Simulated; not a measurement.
# WBa2HgO6, PBE: a self-consistent calculation at fixed positions

Program: an electronic-structure code (development build), plane waves with its own PAW datasets. The cell is a known structure type with other elements put in, then strained and with its atoms displaced. It was generated, and needn't be a real material.

## Input

Lengths are in Å, energies in eV and positions fractional. Keys for the starting density, mixing and convergence are left out.

```yaml
crystal:
  lattice:
    - [0.007314, 4.13371, 4.124555]
    - [4.133667, -0.004137, 4.136005]
    - [4.127414, 4.138907, 0.002117]
  atoms:
    - { symbol: W, position: [0.994553, 0.00391, 0.007836] }
    - { symbol: Ba, position: [0.237831, 0.242198, 0.260672] }
    - { symbol: Ba, position: [0.745971, 0.756365, 0.75222] }
    - { symbol: Hg, position: [0.497452, 0.507702, 0.487203] }
    - { symbol: O, position: [0.757473, 0.233151, 0.228662] }
    - { symbol: O, position: [0.244991, 0.769848, 0.221502] }
    - { symbol: O, position: [0.241897, 0.770616, 0.778503] }
    - { symbol: O, position: [0.773327, 0.214367, 0.786911] }
    - { symbol: O, position: [0.21526, 0.224017, 0.774055] }
    - { symbol: O, position: [0.76861, 0.769896, 0.23714] }
kpoints:
  mp_grid: { grid: [4, 4, 4], shift: [0.0, 0.0, 0.0] }
magnetization:
  spin_polarized: false
scf:
  occupations: { method: fermi_dirac }
  lower_state_search: "off"
hamiltonian:
  pseudopotentials: { kind: paw }
  xc: pbe
basis:
  ecutwfc: 420
```

## Result

- Free energy: -39507.7530 eV per cell, -3950.7753 eV per atom (its zero depends on the PAW datasets)
- Energy extrapolated to zero smearing: -39507.7530 eV per cell
- Valence electrons: 90
- k-points at the start of the run: 36
- Spin: not polarised

Electrons near each atom are the smooth valence density's integral over a sphere (radii in Å: W 1.40, Ba 1.40, Hg 1.40, O 0.95). The spheres may overlap, only waves up to 11 Å⁻¹ are summed, and the values aren't ionic charges.

| Atom | Electrons |
|---|---|
| W 1 | 14.10 |
| Ba 2 | 7.37 |
| Ba 3 | 7.37 |
| Hg 4 | 18.73 |
| O 5 | 5.79 |
| O 6 | 5.77 |
| O 7 | 5.74 |
| O 8 | 5.79 |
| O 9 | 5.80 |
| O 10 | 5.76 |

Long-wave Fourier components of the smooth valence density, as its integral over the cell times exp(-iG·r), in electrons:

| h k l | d, Å | Re | Im |
|---|---|---|---|
| 0 1 0 | 4.779 | -0.68 | 0.69 |
| 1 1 1 | 4.773 | -0.65 | -1.20 |
| 0 0 1 | 4.769 | -1.08 | -1.91 |
| 1 0 0 | 4.761 | -2.36 | 0.12 |
| 1 0 1 | 4.138 | 24.7 | 2.00 |
| 1 1 0 | 4.129 | 24.9 | -1.88 |
| 0 1 1 | 4.127 | 24.7 | 0.61 |
| 0 1 -1 | 2.926 | 17.7 | -2.10 |
| 1 2 1 | 2.924 | 17.8 | -0.26 |
| 1 1 2 | 2.923 | 17.8 | 1.74 |
| 1 -1 0 | 2.922 | 17.2 | 2.58 |
| 2 1 1 | 2.920 | 17.4 | 0.99 |
| 1 0 -1 | 2.914 | 17.1 | -0.83 |
| 1 -1 1 | 2.497 | -7.70 | -0.95 |

This state isn't known to be the ground state.
